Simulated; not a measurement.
# Si2Ni2Y, PBE: a self-consistent calculation at fixed positions

Program: an electronic-structure code (development build), plane waves with its own PAW datasets. The cell matches entry 1537760 of the Crystallography Open Database, at 1.007 times its volume per atom.

## Input

Lengths are in Å, energies in eV and positions fractional. Keys for the starting density, mixing and convergence are left out.

```yaml
crystal:
  lattice:
    - [0.0, 3.967961, 0.0]
    - [3.967961, 0.0, 0.0]
    - [1.983981, 1.983981, -4.785808]
  atoms:
    - { symbol: Si, position: [0.37, 0.37, 0.26] }
    - { symbol: Si, position: [0.63, 0.63, 0.74] }
    - { symbol: Ni, position: [0.75, 0.25, 0.5] }
    - { symbol: Ni, position: [0.25, 0.75, 0.5] }
    - { symbol: "Y", position: [0.0, 0.0, 0.0] }
kpoints:
  mp_grid: { grid: [5, 5, 4], shift: [0.0, 0.0, 0.5] }
magnetization:
  spin_polarized: false
scf:
  occupations: { method: fermi_dirac }
  lower_state_search: "off"
hamiltonian:
  pseudopotentials: { kind: paw }
  xc: pbe
basis:
  ecutwfc: 420
```

## Result

- Free energy: -16804.0611 eV per cell, -3360.8122 eV per atom (its zero depends on the PAW datasets)
- Energy extrapolated to zero smearing: -16804.0056 eV per cell
- Valence electrons: 55
- k-points at the start of the run: 30
- Spin: not polarised

Electrons near each atom are the smooth valence density's integral over a sphere (radii in Å: Si 1.40, Ni 1.38, Y 1.40). The spheres may overlap, only waves up to 11 Å⁻¹ are summed, and the values aren't ionic charges.

| Atom | Electrons |
|---|---|
| Si 1 | 3.76 |
| Si 2 | 3.76 |
| Ni 3 | 18.03 |
| Ni 4 | 18.03 |
| Y 5 | 8.93 |

Long-wave Fourier components of the smooth valence density, as its integral over the cell times exp(-iG·r), in electrons:

| h k l | d, Å | Re | Im |
|---|---|---|---|
| 0 0 1 | 4.786 | -24.4 | 0.00 |
| 0 1 0 | 3.666 | 4.09 | 0.00 |
| 0 1 1 | 3.666 | 4.09 | 0.00 |
| 1 0 0 | 3.666 | 4.09 | 0.00 |
| 1 0 1 | 3.666 | 4.09 | 0.00 |
| 1 1 1 | 2.806 | -19.8 | 0.00 |
| 1 -1 0 | 2.806 | -19.8 | 0.00 |
| 0 1 2 | 2.486 | 4.91 | 0.00 |
| 0 1 -1 | 2.486 | 4.91 | 0.00 |
| 1 0 2 | 2.486 | 4.91 | 0.00 |
| 1 0 -1 | 2.486 | 4.91 | 0.00 |
| 1 1 0 | 2.421 | 28.0 | 0.00 |
| 1 1 2 | 2.421 | 28.0 | 0.00 |
| 1 -1 1 | 2.421 | 28.0 | 0.00 |

This state isn't known to be the ground state.
